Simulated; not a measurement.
# Pb6F10, r2SCAN: a self-consistent calculation at fixed positions

Program: an electronic-structure code (development build), plane waves with its own PAW datasets. The cell is a known structure type with other elements put in, then strained and with its atoms displaced. It was generated, and needn't be a real material.

## Input

Lengths are in Å, energies in eV and positions fractional. Keys for the starting density, mixing and convergence are left out.

```yaml
crystal:
  lattice:
    - [8.226676, 0.084033, -0.080562]
    - [-4.040563, 6.715074, 0.093491]
    - [-0.059862, 0.045655, 5.973808]
  atoms:
    - { symbol: Pb, position: [0.602189, 0.001292, 0.278265] }
    - { symbol: Pb, position: [0.6261, 0.612065, 0.740791] }
    - { symbol: Pb, position: [0.976731, 0.602506, 0.278983] }
    - { symbol: Pb, position: [0.384963, 0.005444, 0.751967] }
    - { symbol: Pb, position: [0.397937, 0.363844, 0.20399] }
    - { symbol: Pb, position: [0.010598, 0.417339, 0.74286] }
    - { symbol: F, position: [0.302183, 0.647369, 0.000642] }
    - { symbol: F, position: [0.631477, 0.291038, 0.464124] }
    - { symbol: F, position: [0.72105, 0.298864, 0.987276] }
    - { symbol: F, position: [0.371757, 0.682765, 0.585055] }
    - { symbol: F, position: [0.248425, 0.067716, 0.264824] }
    - { symbol: F, position: [0.209089, 0.254065, 0.737124] }
    - { symbol: F, position: [0.976848, 0.223387, 0.213069] }
    - { symbol: F, position: [0.778343, 0.992974, 0.769866] }
    - { symbol: F, position: [0.79002, 0.770012, 0.230673] }
    - { symbol: F, position: [0.965022, 0.762277, 0.722293] }
kpoints:
  mp_grid: { grid: [3, 3, 3], shift: [0.0, 0.0, 0.5] }
magnetization:
  spin_polarized: false
scf:
  occupations: { method: fermi_dirac }
  lower_state_search: "off"
hamiltonian:
  pseudopotentials: { kind: paw }
  xc: r2scan
basis:
  ecutwfc: 500
```

## Result

- Free energy: -79623.7000 eV per cell, -4976.4812 eV per atom (its zero depends on the PAW datasets)
- Energy extrapolated to zero smearing: -79623.6029 eV per cell
- Valence electrons: 154
- k-points at the start of the run: 14
- Spin: not polarised

Electrons near each atom are the smooth valence density's integral over a sphere (radii in Å: Pb 1.40, F 0.96). The spheres may overlap, only waves up to 11 Å⁻¹ are summed, and the values aren't ionic charges.

| Atom | Electrons |
|---|---|
| Pb 1 | 11.66 |
| Pb 2 | 11.68 |
| Pb 3 | 11.68 |
| Pb 4 | 11.67 |
| Pb 5 | 11.86 |
| Pb 6 | 11.67 |
| F 7 | 6.64 |
| F 8 | 6.67 |
| F 9 | 6.66 |
| F 10 | 6.66 |
| F 11 | 6.72 |
| F 12 | 6.63 |
| F 13 | 6.62 |
| F 14 | 6.62 |
| F 15 | 6.63 |
| F 16 | 6.65 |

Long-wave Fourier components of the smooth valence density, as its integral over the cell times exp(-iG·r), in electrons:

| h k l | d, Å | Re | Im |
|---|---|---|---|
| 1 0 0 | 7.092 | -7.28 | 4.27 |
| 1 -1 0 | 6.960 | -9.11 | -1.59 |
| 0 1 0 | 6.755 | -8.11 | -4.44 |
| 0 0 1 | 5.972 | 0.17 | 3.35 |
| 1 -1 -1 | 4.590 | 8.55 | 6.19 |
| 1 0 -1 | 4.589 | -1.41 | -2.29 |
| 1 0 1 | 4.548 | 6.42 | -0.22 |
| 0 1 1 | 4.510 | -11.7 | -8.40 |
| 1 -1 1 | 4.477 | -5.83 | 4.56 |
| 0 1 -1 | 4.440 | 6.37 | -0.36 |
| 2 -1 0 | 4.112 | -5.88 | -1.51 |
| 1 1 0 | 3.986 | -18.8 | 3.65 |
| 1 -2 0 | 3.915 | -5.25 | -3.57 |
| 2 0 0 | 3.546 | 1.18 | 9.17 |

This state isn't known to be the ground state.
